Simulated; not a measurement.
# Cr2Pb2Cl10, r2SCAN: a self-consistent calculation at fixed positions

Program: an electronic-structure code (development build), plane waves with its own PAW datasets. The cell is a known structure type with other elements put in, then strained and with its atoms displaced. It was generated, and needn't be a real material.

## Input

Lengths are in Å, energies in eV and positions fractional. Keys for the starting density, mixing and convergence are left out.

```yaml
crystal:
  lattice:
    - [6.859803, -0.036615, 0.068502]
    - [-0.060846, 11.377749, 0.008267]
    - [0.053856, 0.003911, 5.296306]
  atoms:
    - { symbol: Cr, position: [0.003569, 0.128854, 0.246482] }
    - { symbol: Cr, position: [0.498686, 0.875184, 0.749905] }
    - { symbol: Pb, position: [0.495998, 0.325882, 0.73456] }
    - { symbol: Pb, position: [0.993041, 0.673333, 0.227723] }
    - { symbol: Cl, position: [0.491318, 0.53516, 0.176765] }
    - { symbol: Cl, position: [0.010095, 0.458851, 0.674119] }
    - { symbol: Cl, position: [0.004237, 0.954366, 0.146999] }
    - { symbol: Cl, position: [0.498488, 0.049907, 0.637167] }
    - { symbol: Cl, position: [0.246697, 0.213658, 0.135701] }
    - { symbol: Cl, position: [0.255705, 0.776972, 0.638841] }
    - { symbol: Cl, position: [0.741535, 0.220059, 0.125253] }
    - { symbol: Cl, position: [0.758136, 0.776563, 0.637501] }
    - { symbol: Cl, position: [0.993993, 0.134825, 0.627716] }
    - { symbol: Cl, position: [0.493879, 0.869391, 0.127818] }
kpoints:
  mp_grid: { grid: [3, 2, 4], shift: [0.5, 0.0, 0.5] }
magnetization:
  spin_polarized: false
scf:
  occupations: { method: cold, width: 0.0549 }
  lower_state_search: "off"
hamiltonian:
  pseudopotentials: { kind: paw }
  xc: r2scan
basis:
  ecutwfc: 500
```

## Result

- Free energy: -41452.8299 eV per cell, -2960.9164 eV per atom (its zero depends on the PAW datasets)
- Energy extrapolated to zero smearing: -41452.8304 eV per cell
- Valence electrons: 126
- k-points at the start of the run: 12
- Spin: not polarised

Electrons near each atom are the smooth valence density's integral over a sphere (radii in Å: Cr 1.40, Pb 1.40, Cl 1.28). The spheres may overlap, only waves up to 11 Å⁻¹ are summed, and the values aren't ionic charges.

| Atom | Electrons |
|---|---|
| Cr 1 | 14.39 |
| Cr 2 | 14.23 |
| Pb 3 | 11.60 |
| Pb 4 | 11.59 |
| Cl 5 | 6.10 |
| Cl 6 | 6.10 |
| Cl 7 | 6.33 |
| Cl 8 | 6.32 |
| Cl 9 | 6.39 |
| Cl 10 | 6.31 |
| Cl 11 | 6.26 |
| Cl 12 | 6.26 |
| Cl 13 | 6.35 |
| Cl 14 | 6.36 |

Long-wave Fourier components of the smooth valence density, as its integral over the cell times exp(-iG·r), in electrons:

| h k l | d, Å | Re | Im |
|---|---|---|---|
| 0 1 0 | 11.377 | 20.3 | -0.70 |
| 1 0 0 | 6.859 | -0.12 | -1.12 |
| 1 -1 0 | 5.902 | 0.12 | 5.34 |
| 1 1 0 | 5.846 | -0.69 | -5.59 |
| 0 2 0 | 5.689 | -15.7 | -0.73 |
| 0 0 1 | 5.295 | 0.74 | 0.20 |
| 0 1 1 | 4.804 | -3.52 | -3.57 |
| 0 1 -1 | 4.798 | 3.95 | -3.07 |
| 1 -2 0 | 4.402 | -1.21 | 36.8 |
| 1 2 0 | 4.356 | -0.18 | -38.6 |
| 1 0 1 | 4.233 | -2.99 | -32.5 |
| 1 0 -1 | 4.151 | -2.99 | 32.2 |
| 1 -1 1 | 3.974 | 3.37 | -18.5 |
| 1 1 1 | 3.960 | 3.98 | -17.1 |

This state isn't known to be the ground state.
